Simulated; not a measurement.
# Ca2Ti2N4, PBE: a self-consistent calculation at fixed positions

Program: an electronic-structure code (development build), plane waves with its own PAW datasets. The cell matches entry 4002732 of the Crystallography Open Database, at 1.021 times its volume per atom.

## Input

Lengths are in Å, energies in eV and positions fractional. Keys for the starting density, mixing and convergence are left out.

```yaml
crystal:
  lattice:
    - [3.964172, 0.0, 0.0]
    - [0.0, 3.638498, 0.0]
    - [0.0, 0.0, 7.595117]
  atoms:
    - { symbol: Ca, position: [0.25, 0.75, 0.849] }
    - { symbol: Ca, position: [0.75, 0.25, 0.151] }
    - { symbol: Ti, position: [0.25, 0.75, 0.414] }
    - { symbol: Ti, position: [0.75, 0.25, 0.586] }
    - { symbol: "N", position: [0.25, 0.25, 0.5255] }
    - { symbol: "N", position: [0.75, 0.75, 0.4745] }
    - { symbol: "N", position: [0.25, 0.75, 0.1632] }
    - { symbol: "N", position: [0.75, 0.25, 0.8368] }
kpoints:
  mp_grid: { grid: [5, 5, 3], shift: [0.0, 0.5, 0.0] }
magnetization:
  spin_polarized: false
scf:
  occupations: { method: fermi_dirac }
  lower_state_search: "off"
hamiltonian:
  pseudopotentials: { kind: paw }
  xc: pbe
basis:
  ecutwfc: 420
```

## Result

- Free energy: -10180.1770 eV per cell, -1272.5221 eV per atom (its zero depends on the PAW datasets)
- Energy extrapolated to zero smearing: -10180.1766 eV per cell
- Valence electrons: 64
- k-points at the start of the run: 18
- Spin: not polarised

Electrons near each atom are the smooth valence density's integral over a sphere (radii in Å: Ca 1.40, Ti 1.40, N 1.02). The spheres may overlap, only waves up to 11 Å⁻¹ are summed, and the values aren't ionic charges.

| Atom | Electrons |
|---|---|
| Ca 1 | 8.49 |
| Ca 2 | 8.49 |
| Ti 3 | 11.90 |
| Ti 4 | 11.90 |
| N 5 | 5.02 |
| N 6 | 5.02 |
| N 7 | 4.79 |
| N 8 | 4.79 |

Long-wave Fourier components of the smooth valence density, as its integral over the cell times exp(-iG·r), in electrons:

| h k l | d, Å | Re | Im |
|---|---|---|---|
| 0 0 1 | 7.595 | -12.7 | 0.00 |
| 0 0 2 | 3.798 | 7.57 | 0.00 |
| 1 0 1 | 3.514 | -3.60 | 0.00 |
| 1 0 -1 | 3.514 | 3.60 | 0.00 |
| 0 1 1 | 3.281 | 5.85 | 0.00 |
| 0 1 -1 | 3.281 | -5.85 | 0.00 |
| 1 0 2 | 2.742 | 14.0 | 0.00 |
| 1 0 -2 | 2.742 | -14.0 | 0.00 |
| 1 1 0 | 2.681 | 23.4 | 0.00 |
| 1 -1 0 | 2.681 | -23.4 | 0.00 |
| 0 1 2 | 2.627 | -17.5 | 0.00 |
| 0 1 -2 | 2.627 | 17.5 | 0.00 |
| 0 0 3 | 2.532 | -19.9 | 0.00 |
| 1 1 1 | 2.528 | 3.80 | 0.00 |

This state isn't known to be the ground state.
